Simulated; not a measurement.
# C2SiONH5, PBE: a self-consistent calculation at fixed positions

Program: an electronic-structure code (development build), plane waves with its own PAW datasets. The system is an isolated atom, molecule or cluster in a periodic box.

## Input

Lengths are in Å, energies in eV and positions fractional. Keys for the starting density, mixing and convergence are left out.

```yaml
crystal:
  lattice:
    - [15.320891, 0.0, 0.0]
    - [0.0, 17.415439, 0.0]
    - [0.0, 0.0, 15.014859]
  atoms:
    - { symbol: C, position: [0.478697121, 0.494696376, 0.52133523] }
    - { symbol: Si, position: [0.521458856, 0.398824463, 0.482993664] }
    - { symbol: O, position: [0.482684904, 0.516568095, 0.601308545] }
    - { symbol: C, position: [0.434849946, 0.548987889, 0.452474849] }
    - { symbol: "N", position: [0.447931996, 0.619208396, 0.453821122] }
    - { symbol: H, position: [0.609272327, 0.405836739, 0.465196094] }
    - { symbol: H, position: [0.478441566, 0.376176659, 0.398691455] }
    - { symbol: H, position: [0.506766252, 0.343735009, 0.552693099] }
    - { symbol: H, position: [0.390727673, 0.527057693, 0.39944377] }
    - { symbol: H, position: [0.418837741, 0.656264991, 0.415265556] }
kpoints:
  mp_grid: { grid: [1, 1, 1], shift: [0.0, 0.0, 0.0] }
magnetization:
  spin_polarized: false
scf:
  occupations: { method: fermi_dirac }
  lower_state_search: "off"
hamiltonian:
  pseudopotentials: { kind: paw }
  xc: pbe
basis:
  ecutwfc: 420
```

## Result

- Free energy: -2165.5887 eV per cell, -216.5589 eV per atom (its zero depends on the PAW datasets)
- Energy extrapolated to zero smearing: -2165.5886 eV per cell
- Valence electrons: 28
- k-points at the start of the run: 1
- Spin: not polarised

Electrons near each atom are the smooth valence density's integral over a sphere (radii in Å: C 1.06, Si 1.40, O 0.95, N 1.02, H 0.66). The spheres may overlap, only waves up to 11 Å⁻¹ are summed, and the values aren't ionic charges.

| Atom | Electrons |
|---|---|
| C 1 | 4.75 |
| Si 2 | 4.31 |
| O 3 | 5.81 |
| C 4 | 4.86 |
| N 5 | 5.48 |
| H 6 | 0.78 |
| H 7 | 0.72 |
| H 8 | 0.75 |
| H 9 | 0.85 |
| H 10 | 1.03 |

Long-wave Fourier components of the smooth valence density, as its integral over the cell times exp(-iG·r), in electrons:

| h k l | d, Å | Re | Im |
|---|---|---|---|
| 0 1 0 | 17.415 | -23.9 | 1.76 |
| 1 0 0 | 15.321 | -26.2 | -4.28 |
| 0 0 1 | 15.015 | -25.1 | -0.24 |
| 1 1 0 | 11.503 | 24.9 | 2.18 |
| 1 -1 0 | 11.503 | 19.7 | 5.28 |
| 0 1 1 | 11.372 | 22.2 | -2.07 |
| 0 1 -1 | 11.372 | 20.5 | -1.06 |
| 1 0 1 | 10.724 | 22.6 | 3.63 |
| 1 0 -1 | 10.724 | 24.3 | 3.93 |
| 1 1 1 | 9.131 | -22.5 | -1.72 |
| 1 1 -1 | 9.131 | -22.3 | -2.09 |
| 1 -1 1 | 9.131 | -16.2 | -3.20 |
| 1 -1 -1 | 9.131 | -18.9 | -6.13 |
| 0 2 0 | 8.708 | 14.3 | -3.18 |

This state isn't known to be the ground state.
